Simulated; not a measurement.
# Fe2O4Sr2Bi2, HSE06: a self-consistent calculation at fixed positions

Program: an electronic-structure code (development build), plane waves with its own PAW datasets. The cell is a known structure type with other elements put in, at an estimated volume. It was generated, and needn't be a real material.

## Input

Lengths are in Å, energies in eV and positions fractional. Keys for the starting density, mixing and convergence are left out.

```yaml
crystal:
  lattice:
    - [5.373018, 0.0, 0.0]
    - [2.686509, -6.19183, 0.0]
    - [0.0, 0.0, -5.248581]
  atoms:
    - { symbol: Fe, position: [0.7445, 0.511, 0.75] }
    - { symbol: Fe, position: [0.2555, 0.489, 0.25] }
    - { symbol: O, position: [0.247, 0.0, 0.0] }
    - { symbol: O, position: [0.753, 0.0, 0.5] }
    - { symbol: O, position: [0.753, 0.0, 0.0] }
    - { symbol: O, position: [0.247, 0.0, 0.5] }
    - { symbol: Sr, position: [0.405, 0.19, 0.75] }
    - { symbol: Sr, position: [0.595, 0.81, 0.25] }
    - { symbol: Bi, position: [0.0739, 0.8522, 0.75] }
    - { symbol: Bi, position: [0.9261, 0.1478, 0.25] }
kpoints:
  mp_grid: { grid: [2, 2, 2], shift: [0, 0, 0] }
magnetization:
  spin_polarized: false
scf:
  occupations: { method: fermi_dirac }
hamiltonian:
  pseudopotentials: { kind: paw }
  xc: hse06
basis:
  ecutwfc: 420
```

## Result

The hybrid ran on the mesh above. Its free energy and density were then corrected to a 4×3×4 mesh, by adding the change that a PBE run showed between the two meshes.

- Free energy: -43108.4781 eV per cell, -4310.8478 eV per atom (its zero depends on the PAW datasets)
- Valence electrons: 106
- k-points at the start of the run: 6
- Spin: not polarised

Electrons near each atom are the smooth valence density's integral over a sphere (radii in Å: Fe 1.40, O 0.95, Sr 1.40, Bi 1.40). The spheres may overlap, only waves up to 11 Å⁻¹ are summed, and the values aren't ionic charges.

| Atom | Electrons |
|---|---|
| Fe 1 | 15.11 |
| Fe 2 | 15.11 |
| O 3 | 5.89 |
| O 4 | 5.89 |
| O 5 | 5.89 |
| O 6 | 5.89 |
| Sr 7 | 8.46 |
| Sr 8 | 8.46 |
| Bi 9 | 13.17 |
| Bi 10 | 13.17 |

Long-wave Fourier components of the smooth valence density, as its integral over the cell times exp(-iG·r), in electrons:

| h k l | d, Å | Re | Im |
|---|---|---|---|
| 0 1 0 | 6.192 | 14.4 | 0.00 |
| 1 0 0 | 4.929 | 7.76 | 0.00 |
| 1 1 0 | 4.929 | 7.76 | 0.00 |
| 0 1 1 | 4.004 | -6.35 | 0.00 |
| 0 1 -1 | 4.004 | 6.35 | 0.00 |
| 1 0 1 | 3.593 | -10.3 | 0.00 |
| 1 0 -1 | 3.593 | 10.3 | 0.00 |
| 1 1 1 | 3.593 | 10.3 | 0.00 |
| 1 1 -1 | 3.593 | -10.3 | 0.00 |
| 1 2 0 | 3.273 | 7.80 | 0.00 |
| 1 -1 0 | 3.273 | 7.80 | 0.00 |
| 0 2 0 | 3.096 | 29.4 | 0.00 |
| 1 2 1 | 2.777 | -44.4 | 0.00 |
| 1 2 -1 | 2.777 | 44.4 | 0.00 |

This state isn't known to be the ground state.
